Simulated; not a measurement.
# Ta2S6Ag2, r2SCAN: a self-consistent calculation at fixed positions

Program: an electronic-structure code (development build), plane waves with its own PAW datasets. The cell is a known structure type with other elements put in, at an estimated volume, with no exact symmetry. It was generated, and needn't be a real material.

## Input

Lengths are in Å, energies in eV and positions fractional. Keys for the starting density, mixing and convergence are left out.

```yaml
crystal:
  lattice:
    - [6.70564173, -0.00096504, -0.00863999]
    - [-3.35365646, 5.73729813, -0.01406353]
    - [-0.00658803, -3.84209537, 5.62503066]
  atoms:
    - { symbol: Ta, position: [0.006459, 0.00274, 0.00323] }
    - { symbol: Ta, position: [0.493332, 0.000132, 0.500287] }
    - { symbol: S, position: [0.798234, 0.494037, 0.743294] }
    - { symbol: S, position: [0.22221, 0.027422, 0.718306] }
    - { symbol: S, position: [0.718235, 0.965413, 0.766039] }
    - { symbol: S, position: [0.727416, 0.926137, 0.244598] }
    - { symbol: S, position: [0.208019, 0.512575, 0.272566] }
    - { symbol: S, position: [0.33034, 0.073476, 0.274513] }
    - { symbol: Ag, position: [0.252834, 0.505082, 0.762665] }
    - { symbol: Ag, position: [0.763125, 0.480601, 0.226752] }
kpoints:
  mp_grid: { grid: [4, 4, 3], shift: [0.0, 0.0, 0.0] }
magnetization:
  spin_polarized: false
scf:
  occupations: { method: tetrahedron }
  lower_state_search: "off"
hamiltonian:
  pseudopotentials: { kind: paw }
  xc: r2scan
basis:
  ecutwfc: 500
```

## Result

- Free energy: -40535.8917 eV per cell, -4053.5892 eV per atom (its zero depends on the PAW datasets)
- Valence electrons: 100
- k-points at the start of the run: 26
- Spin: not polarised

Electrons near each atom are the smooth valence density's integral over a sphere (radii in Å: Ta 1.40, S 1.32, Ag 1.40). The spheres may overlap, only waves up to 11 Å⁻¹ are summed, and the values aren't ionic charges.

| Atom | Electrons |
|---|---|
| Ta 1 | 11.10 |
| Ta 2 | 11.43 |
| S 3 | 5.46 |
| S 4 | 5.45 |
| S 5 | 5.42 |
| S 6 | 5.41 |
| S 7 | 5.49 |
| S 8 | 5.50 |
| Ag 9 | 17.71 |
| Ag 10 | 17.73 |

Long-wave Fourier components of the smooth valence density, as its integral over the cell times exp(-iG·r), in electrons:

| h k l | d, Å | Re | Im |
|---|---|---|---|
| 0 0 1 | 5.613 | 1.81 | -0.08 |
| 1 -1 0 | 5.474 | -3.79 | -0.27 |
| 1 0 0 | 5.465 | 0.61 | -0.37 |
| 0 1 -1 | 5.441 | -1.70 | -0.07 |
| 1 0 -1 | 4.782 | -4.83 | 2.51 |
| 1 -1 1 | 4.773 | -5.12 | 3.99 |
| 0 1 0 | 4.727 | -5.20 | -1.20 |
| 0 1 -2 | 3.404 | 36.3 | -0.33 |
| 1 -1 -1 | 3.403 | 35.5 | -2.20 |
| 1 0 1 | 3.396 | 36.0 | 3.25 |
| 2 -1 0 | 3.353 | 34.5 | -3.69 |
| 1 -2 1 | 3.323 | 33.9 | -2.38 |
| 1 1 -1 | 3.322 | 34.5 | -2.80 |
| 1 0 -2 | 2.918 | -6.35 | 0.40 |

This state isn't known to be the ground state.
